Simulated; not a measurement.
# Pd2Si2Ca2, r2SCAN with spin-orbit coupling: a self-consistent calculation at fixed positions

Program: an electronic-structure code (development build), plane waves with its own PAW datasets. The cell is a known structure type with other elements put in, then strained and with its atoms displaced. It was generated, and needn't be a real material.

## Input

Lengths are in Å, energies in eV and positions fractional. Keys for the starting density, mixing and convergence are left out.

```yaml
crystal:
  lattice:
    - [-2.087666, 3.291706, 3.611558]
    - [4.169519, 0.003877, -0.006906]
    - [2.093778, 3.288022, -3.604654]
  atoms:
    - { symbol: Pd, position: [0.9402, 0.718762, 0.551614], spin: 1, spin_axis: [0.39436, 0.6193, -0.67893] }
    - { symbol: Pd, position: [0.521978, 0.739314, 0.068384], spin: 1, spin_axis: [0.39436, 0.6193, -0.67893] }
    - { symbol: Si, position: [0.261265, 0.008545, 0.237681] }
    - { symbol: Si, position: [0.689554, 0.997175, 0.620709] }
    - { symbol: Ca, position: [0.289457, 0.28975, 0.679966] }
    - { symbol: Ca, position: [0.844872, 0.433032, 0.04647] }
kpoints:
  mp_grid: { grid: [4, 5, 4], shift: [0.5, 0.5, 0.5] }
magnetization:
  noncollinear: true
  spin_orbit: true
scf:
  occupations: { method: fermi_dirac }
hamiltonian:
  pseudopotentials: { kind: paw_fr }
  xc: r2scan
basis:
  ecutwfc: 500
```

## Result

- Free energy: -18878.9324 eV per cell, -3146.4887 eV per atom (its zero depends on the PAW datasets)
- Energy extrapolated to zero smearing: -18878.8955 eV per cell
- Valence electrons: 64
- k-points at the start of the run: 80
- Spin: spinor wavefunctions, with every site's spin moment under 0.01 μB

Electrons near each atom are the smooth valence density's integral over a sphere (radii in Å: Pd 1.40, Si 1.40, Ca 1.40). The spheres may overlap, only waves up to 11 Å⁻¹ are summed, and the values aren't ionic charges.

| Atom | Electrons |
|---|---|
| Pd 1 | 17.80 |
| Pd 2 | 17.56 |
| Si 3 | 3.60 |
| Si 4 | 3.73 |
| Ca 5 | 8.80 |
| Ca 6 | 8.88 |

Long-wave Fourier components of the smooth valence density, as its integral over the cell times exp(-iG·r), in electrons:

| h k l | d, Å | Re | Im |
|---|---|---|---|
| 1 0 0 | 4.865 | 0.39 | 6.34 |
| 0 0 1 | 4.855 | 1.91 | 2.52 |
| 1 -1 -1 | 3.615 | -13.2 | 12.9 |
| 1 0 -1 | 3.605 | -22.7 | -2.91 |
| 0 1 0 | 3.604 | -7.61 | 17.2 |
| 0 1 1 | 3.525 | 1.69 | -0.84 |
| 1 -1 0 | 3.519 | 5.36 | -3.52 |
| 1 0 1 | 3.290 | -14.3 | 9.74 |
| 2 -1 -1 | 2.523 | -9.43 | -5.25 |
| 1 -1 -2 | 2.522 | -4.15 | 0.96 |
| 1 1 0 | 2.518 | -11.4 | -4.03 |
| 0 1 -1 | 2.513 | -7.34 | 0.19 |
| 0 1 2 | 2.434 | 3.31 | 19.3 |
| 1 1 1 | 2.433 | -5.23 | -26.8 |

This state isn't known to be the ground state.
